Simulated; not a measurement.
# La4CuLiO8, r2SCAN: a self-consistent calculation at fixed positions

Program: an electronic-structure code (development build), plane waves with its own PAW datasets. The cell is a slab in vacuum. It was generated, and needn't be a real material.

## Input

Lengths are in Å, energies in eV and positions fractional. Keys for the starting density, mixing and convergence are left out.

```yaml
crystal:
  lattice:
    - [7.154696, 0.0, 0.0]
    - [-2.049495, -4.792148, 0.0]
    - [0.0, 0.0, 20.93699878]
  atoms:
    - { symbol: La, position: [0.726184, 0.353885, 0.59186418] }
    - { symbol: La, position: [0.261002, 0.678388, 0.59004561] }
    - { symbol: La, position: [0.743074, 0.896619, 0.45884317] }
    - { symbol: La, position: [0.278404, 0.188775, 0.47232887] }
    - { symbol: Cu, position: [0.000977, 0.02156, 0.58858485] }
    - { symbol: Li, position: [0.030118, 0.519967, 0.46045144] }
    - { symbol: O, position: [0.986668, 0.758787, 0.52963949] }
    - { symbol: O, position: [0.984378, 0.263601, 0.40597987] }
    - { symbol: O, position: [0.000445, 0.251304, 0.52889663] }
    - { symbol: O, position: [0.017092, 0.792886, 0.40692319] }
    - { symbol: O, position: [0.348759, 0.214179, 0.59118259] }
    - { symbol: O, position: [0.625142, 0.837195, 0.59402013] }
    - { symbol: O, position: [0.368001, 0.71913, 0.47321848] }
    - { symbol: O, position: [0.629463, 0.325141, 0.46560077] }
kpoints:
  mp_grid: { grid: [3, 4, 1], shift: [0.5, 0.5, 0.0] }
magnetization:
  spin_polarized: false
scf:
  occupations: { method: gaussian, width: 0.1508 }
  lower_state_search: "off"
hamiltonian:
  pseudopotentials: { kind: paw }
  xc: r2scan
efield:
  axis: 3
  dipole_correction: true
basis:
  ecutwfc: 500
```

## Result

- Free energy: -36453.5503 eV per cell, -2603.8250 eV per atom (its zero depends on the PAW datasets)
- Energy extrapolated to zero smearing: -36453.5013 eV per cell
- Valence electrons: 114
- k-points at the start of the run: 6
- Spin: not polarised

Electrons near each atom are the smooth valence density's integral over a sphere (radii in Å: La 1.40, Cu 1.40, Li 1.40, O 0.95). The spheres may overlap, only waves up to 11 Å⁻¹ are summed, and the values aren't ionic charges.

| Atom | Electrons |
|---|---|
| La 1 | 8.14 |
| La 2 | 8.20 |
| La 3 | 8.20 |
| La 4 | 8.22 |
| Cu 5 | 19.53 |
| Li 6 | 4.62 |
| O 7 | 5.73 |
| O 8 | 5.50 |
| O 9 | 5.82 |
| O 10 | 5.43 |
| O 11 | 5.61 |
| O 12 | 5.58 |
| O 13 | 5.60 |
| O 14 | 5.58 |

Long-wave Fourier components of the smooth valence density, as the integral over the cell of the density times exp(-iG·r), in electrons:

| h k l | d, Å | Re | Im |
|---|---|---|---|
| 0 0 1 | 20.937 | -101 | 15.9 |
| 0 0 2 | 10.469 | 68.1 | -24.7 |
| 0 0 3 | 6.979 | -27.0 | 22.9 |
| 1 0 0 | 6.578 | 24.3 | -0.85 |
| 1 0 1 | 6.276 | -20.1 | 2.00 |
| 1 0 -1 | 6.276 | -21.9 | -0.07 |
| 1 0 2 | 5.570 | 10.5 | -4.39 |
| 1 0 -2 | 5.570 | 13.9 | 1.86 |
| 0 0 4 | 5.234 | -8.55 | -11.9 |
| 1 -1 0 | 4.897 | 13.9 | 3.34 |
| 0 1 0 | 4.792 | 17.2 | -3.82 |
| 1 0 3 | 4.787 | 1.14 | 8.22 |
| 1 0 -3 | 4.787 | -3.17 | -5.02 |
| 1 -1 1 | 4.768 | -12.7 | 2.75 |

This state isn't known to be the ground state.
